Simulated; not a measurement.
# VF3K, r2SCAN: a self-consistent calculation at fixed positions

Program: an electronic-structure code (development build), plane waves with its own PAW datasets. The cell is strained, with displaced atoms. It was generated, and needn't be a real material.

## Input

Lengths are in Å, energies in eV and positions fractional. Keys for the starting density, mixing and convergence are left out.

```yaml
crystal:
  lattice:
    - [4.145081, -0.005362, 0.010774]
    - [-0.005362, 4.141563, 0.009738]
    - [0.010774, 0.009738, 4.133624]
  atoms:
    - { symbol: V, position: [0.522119, 0.497245, 0.503994] }
    - { symbol: F, position: [0.512205, 0.477622, 0.00739] }
    - { symbol: F, position: [0.071213, 0.531974, 0.447116] }
    - { symbol: F, position: [0.528011, 0.990931, 0.523884] }
    - { symbol: K, position: [0.988765, 0.030028, 0.015869] }
kpoints:
  mp_grid: { grid: [4, 4, 4], shift: [0.0, 0.0, 0.0] }
magnetization:
  spin_polarized: false
scf:
  occupations: { method: fermi_dirac }
  lower_state_search: "off"
hamiltonian:
  pseudopotentials: { kind: paw }
  xc: r2scan
basis:
  ecutwfc: 500
```

## Result

- Free energy: -6892.8199 eV per cell, -1378.5640 eV per atom (its zero depends on the PAW datasets)
- Energy extrapolated to zero smearing: -6892.6975 eV per cell
- Valence electrons: 43
- k-points at the start of the run: 36
- Spin: not polarised

Electrons near each atom are the smooth valence density's integral over a sphere (radii in Å: V 1.40, F 0.96, K 1.40). The spheres may overlap, only waves up to 11 Å⁻¹ are summed, and the values aren't ionic charges.

| Atom | Electrons |
|---|---|
| V 1 | 12.44 |
| F 2 | 6.75 |
| F 3 | 6.77 |
| F 4 | 6.75 |
| K 5 | 7.84 |

Long-wave Fourier components of the smooth valence density, as its integral over the cell times exp(-iG·r), in electrons:

| h k l | d, Å | Re | Im |
|---|---|---|---|
| 1 0 0 | 4.145 | -10.3 | 0.70 |
| 0 1 0 | 4.141 | -9.78 | -0.64 |
| 0 0 1 | 4.133 | -9.46 | -1.79 |
| 1 0 1 | 2.935 | 7.42 | -1.94 |
| 1 -1 0 | 2.934 | 7.65 | 1.41 |
| 0 1 1 | 2.933 | 7.51 | -0.76 |
| 1 1 0 | 2.926 | 8.74 | 2.73 |
| 1 0 -1 | 2.919 | 9.12 | 3.78 |
| 0 1 -1 | 2.919 | 7.12 | -5.00 |
| 1 1 1 | 2.396 | 10.7 | -2.49 |
| 1 -1 1 | 2.393 | 10.7 | -0.72 |
| 1 -1 -1 | 2.392 | 10.1 | -1.52 |
| 1 1 -1 | 2.380 | 9.01 | -2.68 |
| 2 0 0 | 2.072 | 19.5 | -6.58 |

This state isn't known to be the ground state.
